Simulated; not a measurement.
# Cs2Ni2Cl6, r2SCAN: a self-consistent calculation at fixed positions

Program: an electronic-structure code (development build), plane waves with its own PAW datasets. The cell is strained, with displaced atoms. It was generated, and needn't be a real material.

## Input

Lengths are in Å, energies in eV and positions fractional. Keys for the starting density, mixing and convergence are left out.

```yaml
crystal:
  lattice:
    - [6.941039, 0.015233, 0.165804]
    - [-3.457327, 6.188016, -0.143817]
    - [0.137434, -0.058303, 6.107608]
  atoms:
    - { symbol: Cs, position: [0.285878, 0.599865, 0.76765] }
    - { symbol: Cs, position: [0.653333, 0.331659, 0.230696] }
    - { symbol: Ni, position: [0.042709, 0.030199, 0.993913] }
    - { symbol: Ni, position: [0.026734, 0.030216, 0.489458] }
    - { symbol: Cl, position: [0.188133, 0.35123, 0.239602] }
    - { symbol: Cl, position: [0.868492, 0.169042, 0.736639] }
    - { symbol: Cl, position: [0.671462, 0.839246, 0.191807] }
    - { symbol: Cl, position: [0.854837, 0.672166, 0.720499] }
    - { symbol: Cl, position: [0.138632, 0.847834, 0.27355] }
    - { symbol: Cl, position: [0.319132, 0.162988, 0.75689] }
kpoints:
  mp_grid: { grid: [3, 3, 3], shift: [0.5, 0.0, 0.5] }
magnetization:
  spin_polarized: false
scf:
  occupations: { method: fermi_dirac }
  lower_state_search: "off"
hamiltonian:
  pseudopotentials: { kind: paw }
  xc: r2scan
basis:
  ecutwfc: 500
```

## Result

- Free energy: -29575.9188 eV per cell, -2957.5919 eV per atom (its zero depends on the PAW datasets)
- Energy extrapolated to zero smearing: -29575.7274 eV per cell
- Valence electrons: 96
- k-points at the start of the run: 14
- Spin: not polarised

Electrons near each atom are the smooth valence density's integral over a sphere (radii in Å: Cs 1.40, Ni 1.38, Cl 1.28). The spheres may overlap, only waves up to 11 Å⁻¹ are summed, and the values aren't ionic charges.

| Atom | Electrons |
|---|---|
| Cs 1 | 6.72 |
| Cs 2 | 6.68 |
| Ni 3 | 17.31 |
| Ni 4 | 17.38 |
| Cl 5 | 6.23 |
| Cl 6 | 6.25 |
| Cl 7 | 6.17 |
| Cl 8 | 6.17 |
| Cl 9 | 6.27 |
| Cl 10 | 6.29 |

Long-wave Fourier components of the smooth valence density, as its integral over the cell times exp(-iG·r), in electrons:

| h k l | d, Å | Re | Im |
|---|---|---|---|
| 0 1 0 | 6.195 | 30.1 | -7.94 |
| 0 0 1 | 6.102 | 1.87 | -0.09 |
| 1 0 0 | 6.065 | 35.4 | -9.20 |
| 1 -1 0 | 6.039 | 36.0 | -0.97 |
| 1 -1 1 | 4.404 | -0.96 | 0.67 |
| 0 1 -1 | 4.390 | -0.85 | 1.59 |
| 1 0 1 | 4.370 | -1.29 | 1.89 |
| 0 1 1 | 4.305 | 0.81 | -1.95 |
| 1 0 -1 | 4.236 | -4.56 | -3.70 |
| 1 -1 -1 | 4.189 | 2.06 | 1.87 |
| 1 1 0 | 3.556 | 24.8 | -7.58 |
| 1 -2 0 | 3.541 | 27.5 | 2.44 |
| 2 -1 0 | 3.468 | 27.5 | -7.98 |
| 1 -2 1 | 3.118 | 3.04 | -2.10 |

This state isn't known to be the ground state.
